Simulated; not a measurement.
# Si7C8, r2SCAN: a self-consistent calculation at fixed positions

Program: an electronic-structure code (development build), plane waves with its own PAW datasets. The cell is a crystal's, with a point defect. It was generated, and needn't be a real material.

## Input

Lengths are in Å, energies in eV and positions fractional. Keys for the starting density, mixing and convergence are left out.

```yaml
crystal:
  lattice:
    - [0.0, 4.41976308, 4.41976308]
    - [4.41976308, 0.0, 4.41976308]
    - [4.41976308, 4.41976308, 0.0]
  atoms:
    - { symbol: Si, position: [0.0, 0.0, 0.5] }
    - { symbol: Si, position: [0.0, 0.5, 0.0] }
    - { symbol: Si, position: [0.0, 0.5, 0.5] }
    - { symbol: Si, position: [0.5, 0.0, 0.0] }
    - { symbol: Si, position: [0.5, 0.0, 0.5] }
    - { symbol: Si, position: [0.5, 0.5, 0.0] }
    - { symbol: Si, position: [0.5, 0.5, 0.5] }
    - { symbol: C, position: [0.13166446, 0.13166446, 0.13166446], spin: 0.25 }
    - { symbol: C, position: [0.13166446, 0.13166446, 0.605006619], spin: 0.25 }
    - { symbol: C, position: [0.13166446, 0.605006619, 0.13166446], spin: 0.25 }
    - { symbol: C, position: [0.125, 0.625, 0.625] }
    - { symbol: C, position: [0.605006619, 0.13166446, 0.13166446], spin: 0.25 }
    - { symbol: C, position: [0.625, 0.125, 0.625] }
    - { symbol: C, position: [0.625, 0.625, 0.125] }
    - { symbol: C, position: [0.625, 0.625, 0.625] }
kpoints:
  mp_grid: { grid: [4, 4, 4], shift: [0.0, 0.0, 0.0] }
magnetization:
  spin_polarized: true
scf:
  occupations: { method: fermi_dirac }
hamiltonian:
  pseudopotentials: { kind: paw }
  xc: r2scan
basis:
  ecutwfc: 500
total_charge: -3
```

## Result

- Free energy: -6457.0125 eV per cell, -430.4675 eV per atom (its zero depends on the PAW datasets)
- Energy extrapolated to zero smearing: -6456.9639 eV per cell
- Valence electrons: 63
- k-points at the start of the run: 8
- Spin: collinear
- Total spin moment of the cell: about 1.1 μB

Electrons near each atom are the smooth valence density's integral over a sphere (radii in Å: Si 1.40, C 1.06). The spheres may overlap, only waves up to 11 Å⁻¹ are summed, and the values aren't ionic charges. The spin moments are the program's own, from other spheres that don't overlap.

| Atom | Electrons | Spin moment, μB |
|---|---|---|
| Si 1 | 4.59 | 0.00 |
| Si 2 | 4.59 | 0.00 |
| Si 3 | 4.59 | 0.00 |
| Si 4 | 4.59 | 0.00 |
| Si 5 | 4.59 | 0.00 |
| Si 6 | 4.59 | 0.00 |
| Si 7 | 4.49 | 0.00 |
| C 8 | 4.12 | 0.19 |
| C 9 | 4.12 | 0.19 |
| C 10 | 4.12 | 0.19 |
| C 11 | 4.28 | 0.00 |
| C 12 | 4.12 | 0.19 |
| C 13 | 4.28 | 0.00 |
| C 14 | 4.28 | 0.00 |
| C 15 | 4.28 | 0.00 |

Long-wave Fourier components of the smooth valence density, as its integral over the cell times exp(-iG·r), in electrons:

| h k l | d, Å | Re | Im |
|---|---|---|---|
| 0 0 1 | 5.104 | -2.76 | -0.83 |
| 0 1 0 | 5.104 | -2.76 | -0.83 |
| 1 0 0 | 5.104 | -2.76 | -0.83 |
| 1 1 1 | 5.104 | -2.76 | 0.83 |
| 0 1 1 | 4.420 | -3.15 | 0.00 |
| 1 0 1 | 4.420 | -3.15 | 0.00 |
| 1 1 0 | 4.420 | -3.15 | 0.00 |
| 0 1 -1 | 3.125 | -0.94 | 0.00 |
| 1 0 -1 | 3.125 | -0.94 | 0.00 |
| 1 1 2 | 3.125 | -0.94 | 0.00 |
| 1 2 1 | 3.125 | -0.94 | 0.00 |
| 1 -1 0 | 3.125 | -0.94 | 0.00 |
| 2 1 1 | 3.125 | -0.94 | 0.00 |
| 0 1 2 | 2.665 | -0.73 | 0.29 |

This state isn't known to be the ground state.
